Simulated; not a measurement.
# B2Os3Ce, PBE: a self-consistent calculation at fixed positions

Program: an electronic-structure code (development build), plane waves with its own PAW datasets. The cell is a known structure type with other elements put in, then strained and with its atoms displaced. It was generated, and needn't be a real material.

## Input

Lengths are in Å, energies in eV and positions fractional. Keys for the starting density, mixing and convergence are left out.

```yaml
crystal:
  lattice:
    - [2.876034, 4.979928, -0.007017]
    - [-2.874264, 4.978906, -0.014616]
    - [0.004194, -0.006893, 3.198327]
  atoms:
    - { symbol: B, position: [0.322701, 0.350233, 0.046854] }
    - { symbol: B, position: [0.653828, 0.674587, 0.017395] }
    - { symbol: Os, position: [0.517038, 0.488719, 0.531857], spin: 2.0 }
    - { symbol: Os, position: [0.514611, 0.019669, 0.528581], spin: 2.0 }
    - { symbol: Os, position: [0.998085, 0.4856, 0.438194], spin: 2.0 }
    - { symbol: Ce, position: [0.994124, 0.027034, 0.035724], spin: 1.0 }
kpoints:
  mp_grid: { grid: [4, 4, 6], shift: [0.0, 0.0, 0.0] }
magnetization:
  spin_polarized: true
scf:
  occupations: { method: fermi_dirac }
hamiltonian:
  pseudopotentials: { kind: paw }
  xc: pbe
basis:
  ecutwfc: 420
```

## Result

- Free energy: -41042.0148 eV per cell, -6840.3358 eV per atom (its zero depends on the PAW datasets)
- Energy extrapolated to zero smearing: -41041.9213 eV per cell
- Valence electrons: 66
- k-points at the start of the run: 52
- Spin: collinear, with every site's spin moment under 0.01 μB

Electrons near each atom are the smooth valence density's integral over a sphere (radii in Å: B 1.15, Os 1.40, Ce 1.40). The spheres may overlap, only waves up to 11 Å⁻¹ are summed, and the values aren't ionic charges.

| Atom | Electrons |
|---|---|
| B 1 | 3.07 |
| B 2 | 2.94 |
| Os 3 | 14.92 |
| Os 4 | 14.85 |
| Os 5 | 14.97 |
| Ce 6 | 9.38 |

Long-wave Fourier components of the smooth valence density, as the integral over the cell of the density times exp(-iG·r), in electrons:

| h k l | d, Å | Re | Im |
|---|---|---|---|
| 1 0 0 | 4.981 | -6.78 | 2.86 |
| 1 1 0 | 4.979 | -6.47 | -0.12 |
| 0 1 0 | 4.979 | -7.13 | -4.90 |
| 0 0 1 | 3.198 | -20.0 | -1.82 |
| 2 1 0 | 2.875 | -2.43 | -2.56 |
| 1 -1 0 | 2.875 | -2.39 | 0.17 |
| 1 2 0 | 2.874 | -1.98 | 2.79 |
| 0 1 -1 | 2.696 | 10.1 | -0.62 |
| 1 1 -1 | 2.696 | 10.2 | -3.85 |
| 1 0 1 | 2.691 | 10.3 | -8.31 |
| 1 0 -1 | 2.691 | 11.2 | 5.15 |
| 1 1 1 | 2.686 | 9.21 | 1.53 |
| 0 1 1 | 2.686 | 9.42 | 4.10 |
| 2 0 0 | 2.490 | 23.4 | -2.55 |

This state isn't known to be the ground state. An open f shell has many self-consistent states, and a run often ends in a higher one.
